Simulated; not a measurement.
# CeSi2Pt2, a composed functional: a self-consistent calculation at fixed positions

Program: an electronic-structure code (development build), plane waves with its own PAW datasets. The cell is a known structure type with other elements put in, at an estimated volume. It was generated, and needn't be a real material.

## Input

Lengths are in Å, energies in eV and positions fractional. Keys for the starting density, mixing and convergence are left out.

```yaml
crystal:
  lattice:
    - [0.0, 4.214943, 0.0]
    - [4.214943, 0.0, 0.0]
    - [2.107471, 2.107471, -4.970828]
  atoms:
    - { symbol: Ce, position: [0.0, 0.0, 0.0] }
    - { symbol: Si, position: [0.375, 0.375, 0.25] }
    - { symbol: Si, position: [0.625, 0.625, 0.75] }
    - { symbol: Pt, position: [0.75, 0.25, 0.5] }
    - { symbol: Pt, position: [0.25, 0.75, 0.5] }
kpoints:
  mp_grid: { grid: [5, 5, 4], shift: [0.0, 0.0, 0.0] }
magnetization:
  spin_polarized: false
scf:
  occupations: { method: fermi_dirac, width: 0.1135 }
  lower_state_search: "off"
hamiltonian:
  pseudopotentials: { kind: paw }
  xc:
    exchange: { pbe: { weight: 1.0, kappa: 0.656, mu: 0.1912 } }
    correlation: pbe
basis:
  ecutwfc: 420
```

## Result

- Free energy: -32756.1071 eV per cell, -6551.2214 eV per atom (its zero depends on the PAW datasets)
- Energy extrapolated to zero smearing: -32755.9616 eV per cell
- Valence electrons: 56
- k-points at the start of the run: 33
- Spin: not polarised

Electrons near each atom are the smooth valence density's integral over a sphere (radii in Å: Ce 1.40, Si 1.40, Pt 1.40). The spheres may overlap, only waves up to 11 Å⁻¹ are summed, and the values aren't ionic charges.

| Atom | Electrons |
|---|---|
| Ce 1 | 9.31 |
| Si 2 | 3.80 |
| Si 3 | 3.80 |
| Pt 4 | 17.24 |
| Pt 5 | 17.24 |

Long-wave Fourier components of the smooth valence density, as its integral over the cell times exp(-iG·r), in electrons:

| h k l | d, Å | Re | Im |
|---|---|---|---|
| 0 0 1 | 4.971 | -21.4 | 0.00 |
| 0 1 0 | 3.881 | 3.87 | 0.00 |
| 0 1 1 | 3.881 | 3.87 | 0.00 |
| 1 0 0 | 3.881 | 3.87 | 0.00 |
| 1 0 1 | 3.881 | 3.87 | 0.00 |
| 1 -1 0 | 2.980 | -15.1 | 0.00 |
| 1 1 1 | 2.980 | -15.1 | 0.00 |
| 0 1 2 | 2.605 | 4.31 | 0.00 |
| 0 1 -1 | 2.605 | 4.31 | 0.00 |
| 1 0 2 | 2.605 | 4.31 | 0.00 |
| 1 0 -1 | 2.605 | 4.31 | 0.00 |
| 1 -1 1 | 2.556 | 21.5 | 0.00 |
| 1 -1 -1 | 2.556 | 21.5 | 0.00 |
| 1 1 0 | 2.556 | 21.5 | 0.00 |

This state isn't known to be the ground state.
